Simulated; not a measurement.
# CoZn, PBEsol: a self-consistent calculation at fixed positions

Program: an electronic-structure code (development build), plane waves with its own PAW datasets. The cell is a known structure type with other elements put in, then strained and with its atoms displaced. It was generated, and needn't be a real material.

## Input

Lengths are in Å, energies in eV and positions fractional. Keys for the starting density, mixing and convergence are left out.

```yaml
crystal:
  lattice:
    - [2.619393, 0.000366, -0.016096]
    - [0.000366, 2.781624, 0.05912]
    - [-0.016096, 0.05912, 2.731449]
  atoms:
    - { symbol: Co, position: [0.992833, 0.014519, 0.99864], spin: 3.0 }
    - { symbol: Zn, position: [0.489679, 0.510024, 0.495792] }
kpoints:
  mp_grid: { grid: [7, 6, 7], shift: [0.5, 0.0, 0.0] }
magnetization:
  spin_polarized: true
scf:
  occupations: { method: methfessel_paxton, width: 0.0938 }
hamiltonian:
  pseudopotentials: { kind: paw }
  xc: pbesol
basis:
  ecutwfc: 420
```

## Result

- Free energy: -8373.5752 eV per cell, -4186.7876 eV per atom (its zero depends on the PAW datasets)
- Energy extrapolated to zero smearing: -8373.5752 eV per cell
- Valence electrons: 29
- k-points at the start of the run: 148
- Spin: collinear
- Total spin moment of the cell: about 0.3 μB

Electrons near each atom are the smooth valence density's integral over a sphere (radii in Å: Co 1.39, Zn 1.40). The spheres may overlap, only waves up to 11 Å⁻¹ are summed, and the values aren't ionic charges. The spin moments are the program's own, from other spheres that don't overlap.

| Atom | Electrons | Spin moment, μB |
|---|---|---|
| Co 1 | 17.31 | 0.32 |
| Zn 2 | 12.28 | 0.00 |

Long-wave Fourier components of the smooth valence density, as its integral over the cell times exp(-iG·r), in electrons:

| h k l | d, Å | Re | Im |
|---|---|---|---|
| 0 1 0 | 2.780 | 4.02 | -0.60 |
| 0 0 1 | 2.729 | 4.02 | -0.11 |
| 1 0 0 | 2.619 | 3.92 | 0.02 |
| 0 1 1 | 1.991 | 15.8 | -1.02 |
| 0 1 -1 | 1.907 | 15.1 | -1.45 |
| 1 1 0 | 1.907 | 15.2 | -0.41 |
| 1 -1 0 | 1.906 | 15.1 | 2.01 |
| 1 0 -1 | 1.901 | 15.2 | 0.56 |
| 1 0 1 | 1.879 | 15.0 | 1.03 |
| 1 -1 -1 | 1.591 | 2.47 | 0.45 |
| 1 1 1 | 1.579 | 2.48 | -0.43 |
| 1 1 -1 | 1.548 | 2.40 | -0.28 |
| 1 -1 1 | 1.535 | 2.36 | 0.30 |
| 0 2 0 | 1.390 | 10.6 | -1.71 |

This state isn't known to be the ground state.
